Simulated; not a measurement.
# O4I2Bi2Ba2, r2SCAN: a self-consistent calculation at fixed positions

Program: an electronic-structure code (development build), plane waves with its own PAW datasets. The cell is strained, with displaced atoms. It was generated, and needn't be a real material.

## Input

Lengths are in Å, energies in eV and positions fractional. Keys for the starting density, mixing and convergence are left out.

```yaml
crystal:
  lattice:
    - [6.213599, 0.059966, -0.022611]
    - [3.037297, -7.117401, -0.047999]
    - [0.021759, -0.030465, -5.913163]
  atoms:
    - { symbol: O, position: [0.273787, 0.983239, 0.961635] }
    - { symbol: O, position: [0.753863, 0.967116, 0.484979] }
    - { symbol: O, position: [0.733747, 0.008897, 0.966258] }
    - { symbol: O, position: [0.256998, 0.965803, 0.537832] }
    - { symbol: I, position: [0.784409, 0.513392, 0.736711] }
    - { symbol: I, position: [0.227216, 0.506745, 0.241995] }
    - { symbol: Bi, position: [0.122029, 0.815764, 0.741481] }
    - { symbol: Bi, position: [0.948805, 0.167356, 0.212005] }
    - { symbol: Ba, position: [0.384228, 0.213018, 0.745432] }
    - { symbol: Ba, position: [0.618804, 0.787207, 0.290829] }
kpoints:
  mp_grid: { grid: [3, 3, 3], shift: [0.0, 0.5, 0.0] }
magnetization:
  spin_polarized: false
scf:
  occupations: { method: fermi_dirac }
  lower_state_search: "off"
hamiltonian:
  pseudopotentials: { kind: paw }
  xc: r2scan
basis:
  ecutwfc: 500
```

## Result

- Free energy: -54086.6758 eV per cell, -5408.6676 eV per atom (its zero depends on the PAW datasets)
- Energy extrapolated to zero smearing: -54086.6756 eV per cell
- Valence electrons: 108
- k-points at the start of the run: 14
- Spin: not polarised

Electrons near each atom are the smooth valence density's integral over a sphere (radii in Å: O 0.95, I 1.40, Bi 1.40, Ba 1.40). The spheres may overlap, only waves up to 11 Å⁻¹ are summed, and the values aren't ionic charges.

| Atom | Electrons |
|---|---|
| O 1 | 5.57 |
| O 2 | 5.57 |
| O 3 | 5.49 |
| O 4 | 5.66 |
| I 5 | 15.15 |
| I 6 | 15.15 |
| Bi 7 | 12.65 |
| Bi 8 | 12.39 |
| Ba 9 | 7.40 |
| Ba 10 | 7.50 |

Long-wave Fourier components of the smooth valence density, as the integral over the cell of the density times exp(-iG·r), in electrons:

| h k l | d, Å | Re | Im |
|---|---|---|---|
| 0 1 0 | 7.146 | 7.81 | 5.37 |
| 0 0 1 | 5.913 | -0.43 | 3.93 |
| 1 0 0 | 5.739 | 13.2 | -4.44 |
| 1 1 0 | 5.657 | 1.98 | -2.58 |
| 0 1 1 | 4.579 | -7.09 | -3.70 |
| 0 1 -1 | 4.532 | 9.40 | -8.44 |
| 1 0 1 | 4.124 | -4.06 | -3.06 |
| 1 0 -1 | 4.112 | 7.36 | 0.19 |
| 1 1 1 | 4.110 | 12.5 | 0.16 |
| 1 1 -1 | 4.066 | -7.64 | 0.74 |
| 1 -1 0 | 3.817 | -2.79 | 0.54 |
| 1 2 0 | 3.745 | 7.22 | -0.63 |
| 0 2 0 | 3.573 | 23.0 | 0.51 |
| 1 -1 -1 | 3.212 | -47.1 | 7.75 |

This state isn't known to be the ground state.
